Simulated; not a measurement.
# La4, r2SCAN: a self-consistent calculation at fixed positions

Program: an electronic-structure code (development build), plane waves with its own PAW datasets. The cell is a known structure type with other elements put in, at an estimated volume. It was generated, and needn't be a real material.

## Input

Lengths are in Å, energies in eV and positions fractional. Keys for the starting density, mixing and convergence are left out.

```yaml
crystal:
  lattice:
    - [3.739865, 0.0, 0.0]
    - [-1.869932, 3.238818, 0.0]
    - [0.0, 0.0, 12.052743]
  atoms:
    - { symbol: La, position: [0.0, 0.0, 0.0] }
    - { symbol: La, position: [0.0, 0.0, 0.5] }
    - { symbol: La, position: [0.3333, 0.6667, 0.25] }
    - { symbol: La, position: [0.6666, 0.3333, 0.75] }
kpoints:
  mp_grid: { grid: [6, 6, 2], shift: [0.0, 0.0, 0.0] }
magnetization:
  spin_polarized: false
scf:
  occupations: { method: gaussian, width: 0.0305 }
  lower_state_search: "off"
hamiltonian:
  pseudopotentials: { kind: paw }
  xc: r2scan
basis:
  ecutwfc: 500
```

## Result

- Free energy: -25058.7393 eV per cell, -6264.6848 eV per atom (its zero depends on the PAW datasets)
- Energy extrapolated to zero smearing: -25058.7379 eV per cell
- Valence electrons: 44
- k-points at the start of the run: 26
- Spin: not polarised

Electrons near each atom are the smooth valence density's integral over a sphere (radii in Å: La 1.40). The spheres may overlap, only waves up to 11 Å⁻¹ are summed, and the values aren't ionic charges.

| Atom | Electrons |
|---|---|
| La 1 | 8.27 |
| La 2 | 8.27 |
| La 3 | 8.26 |
| La 4 | 8.26 |

Long-wave Fourier components of the smooth valence density, as its integral over the cell times exp(-iG·r), in electrons:

| h k l | d, Å | Re | Im |
|---|---|---|---|
| 1 0 0 | 3.239 | 4.44 | 0.00 |
| 1 -1 0 | 3.239 | 4.44 | 0.00 |
| 0 1 0 | 3.239 | 4.44 | 0.00 |
| 1 0 1 | 3.128 | -7.27 | 0.00 |
| 1 0 -1 | 3.128 | 7.27 | 0.00 |
| 1 -1 1 | 3.128 | 7.27 | 0.00 |
| 1 -1 -1 | 3.128 | -7.27 | 0.00 |
| 0 1 1 | 3.128 | 7.27 | 0.00 |
| 0 1 -1 | 3.128 | -7.27 | 0.00 |
| 0 0 4 | 3.013 | 15.8 | 0.00 |
| 1 0 2 | 2.853 | 10.7 | 0.00 |
| 1 0 -2 | 2.853 | 10.7 | 0.00 |
| 1 -1 2 | 2.853 | 10.7 | 0.00 |
| 1 -1 -2 | 2.853 | 10.7 | 0.00 |

This state isn't known to be the ground state.
